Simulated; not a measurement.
# HoCd, a composed functional: a self-consistent calculation at fixed positions

Program: an electronic-structure code (development build), plane waves with its own PAW datasets. The cell is a known structure type with other elements put in, at an estimated volume. It was generated, and needn't be a real material.

## Input

Lengths are in Å, energies in eV and positions fractional. Keys for the starting density, mixing and convergence are left out.

```yaml
crystal:
  lattice:
    - [3.702835, 0.0, 0.0]
    - [0.0, 3.702835, 0.0]
    - [0.0, 0.0, 3.702835]
  atoms:
    - { symbol: Ho, position: [0.5, 0.5, 0.5] }
    - { symbol: Cd, position: [0.0, 0.0, 0.0] }
kpoints:
  mp_grid: { grid: [5, 5, 5], shift: [0.0, 0.0, 0.0] }
magnetization:
  spin_polarized: false
scf:
  occupations: { method: fermi_dirac, width: 0.0161 }
  lower_state_search: standard
hamiltonian:
  pseudopotentials: { kind: paw }
  xc: { exchange: r2scan, correlation: pbe }
basis:
  ecutwfc: 500
```

## Result

- Free energy: -19594.3586 eV per cell, -9797.1793 eV per atom (its zero depends on the PAW datasets)
- Energy extrapolated to zero smearing: -19594.3465 eV per cell
- Valence electrons: 41
- k-points at the start of the run: 63 (the crystal's symmetry wasn't imposed)
- Spin: not polarised

Electrons near each atom are the smooth valence density's integral over a sphere (radii in Å: Ho 1.40, Cd 1.40). The spheres may overlap, only waves up to 11 Å⁻¹ are summed, and the values aren't ionic charges.

| Atom | Electrons |
|---|---|
| Ho 1 | 18.89 |
| Cd 2 | 18.86 |

Long-wave Fourier components of the smooth valence density, as its integral over the cell times exp(-iG·r), in electrons:

| h k l | d, Å | Re | Im |
|---|---|---|---|
| 0 0 1 | 3.703 | -0.05 | 0.00 |
| 0 1 0 | 3.703 | -0.05 | 0.00 |
| 1 0 0 | 3.703 | -0.05 | 0.00 |
| 0 1 1 | 2.618 | 24.4 | 0.00 |
| 0 1 -1 | 2.618 | 24.4 | 0.00 |
| 1 0 1 | 2.618 | 24.4 | 0.00 |
| 1 0 -1 | 2.618 | 24.4 | 0.00 |
| 1 1 0 | 2.618 | 24.4 | 0.00 |
| 1 -1 0 | 2.618 | 24.4 | 0.00 |
| 1 1 1 | 2.138 | -0.36 | 0.00 |
| 1 1 -1 | 2.138 | -0.36 | 0.00 |
| 1 -1 1 | 2.138 | -0.36 | 0.00 |
| 1 -1 -1 | 2.138 | -0.36 | 0.00 |
| 0 0 2 | 1.851 | 16.9 | 0.00 |

This state isn't known to be the ground state.
